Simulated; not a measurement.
# Cs4Sn2As4, r2SCAN: a self-consistent calculation at fixed positions

Program: an electronic-structure code (development build), plane waves with its own PAW datasets. The cell is a known structure type with other elements put in, then strained and with its atoms displaced. It was generated, and needn't be a real material.

## Input

Lengths are in Å, energies in eV and positions fractional. Keys for the starting density, mixing and convergence are left out.

```yaml
crystal:
  lattice:
    - [-0.068514, -0.031538, 7.124465]
    - [7.33656, -3.861176, 3.510206]
    - [7.408188, 3.867014, -3.648123]
  atoms:
    - { symbol: Cs, position: [0.371668, 0.013238, 0.702488] }
    - { symbol: Cs, position: [0.670239, 0.985363, 0.341221] }
    - { symbol: Cs, position: [0.167885, 0.686461, 0.027825] }
    - { symbol: Cs, position: [0.832872, 0.294773, 0.995613] }
    - { symbol: Sn, position: [0.241487, 0.508445, 0.479852] }
    - { symbol: Sn, position: [0.773438, 0.484038, 0.518119] }
    - { symbol: As, position: [0.322553, 0.788549, 0.410648] }
    - { symbol: As, position: [0.69783, 0.210635, 0.591198] }
    - { symbol: As, position: [0.163887, 0.453774, 0.746742] }
    - { symbol: As, position: [0.828648, 0.56881, 0.220197] }
kpoints:
  mp_grid: { grid: [4, 3, 3], shift: [0.5, 0.0, 0.5] }
magnetization:
  spin_polarized: false
scf:
  occupations: { method: gaussian, width: 0.0201 }
  lower_state_search: "off"
hamiltonian:
  pseudopotentials: { kind: paw }
  xc: r2scan
basis:
  ecutwfc: 500
```

## Result

- Free energy: -54284.7647 eV per cell, -5428.4765 eV per atom (its zero depends on the PAW datasets)
- Energy extrapolated to zero smearing: -54284.7647 eV per cell
- Valence electrons: 124
- k-points at the start of the run: 18
- Spin: not polarised

Electrons near each atom are the smooth valence density's integral over a sphere (radii in Å: Cs 1.40, Sn 1.40, As 1.40). The spheres may overlap, only waves up to 11 Å⁻¹ are summed, and the values aren't ionic charges.

| Atom | Electrons |
|---|---|
| Cs 1 | 6.69 |
| Cs 2 | 6.69 |
| Cs 3 | 6.69 |
| Cs 4 | 6.69 |
| Sn 5 | 12.24 |
| Sn 6 | 12.24 |
| As 7 | 13.98 |
| As 8 | 14.02 |
| As 9 | 14.09 |
| As 10 | 14.02 |

Long-wave Fourier components of the smooth valence density, as its integral over the cell times exp(-iG·r), in electrons:

| h k l | d, Å | Re | Im |
|---|---|---|---|
| 0 1 1 | 7.371 | 33.4 | 1.67 |
| 0 0 1 | 6.825 | -37.5 | -0.02 |
| 0 1 0 | 6.821 | -34.4 | 1.09 |
| 1 0 -1 | 6.462 | 1.68 | 1.04 |
| 1 1 0 | 6.367 | 0.33 | 1.27 |
| 1 1 -1 | 5.251 | 5.26 | -0.85 |
| 1 0 0 | 5.205 | 4.12 | 1.75 |
| 1 0 -2 | 4.306 | -26.1 | 6.71 |
| 1 -1 -1 | 4.279 | 28.2 | -1.60 |
| 1 2 0 | 4.248 | 24.4 | -4.04 |
| 1 1 1 | 4.225 | -22.1 | -1.97 |
| 0 1 2 | 4.143 | -22.9 | 4.59 |
| 0 2 1 | 4.141 | -20.8 | -0.59 |
| 1 -1 -2 | 4.081 | 2.55 | -0.10 |

This state isn't known to be the ground state.
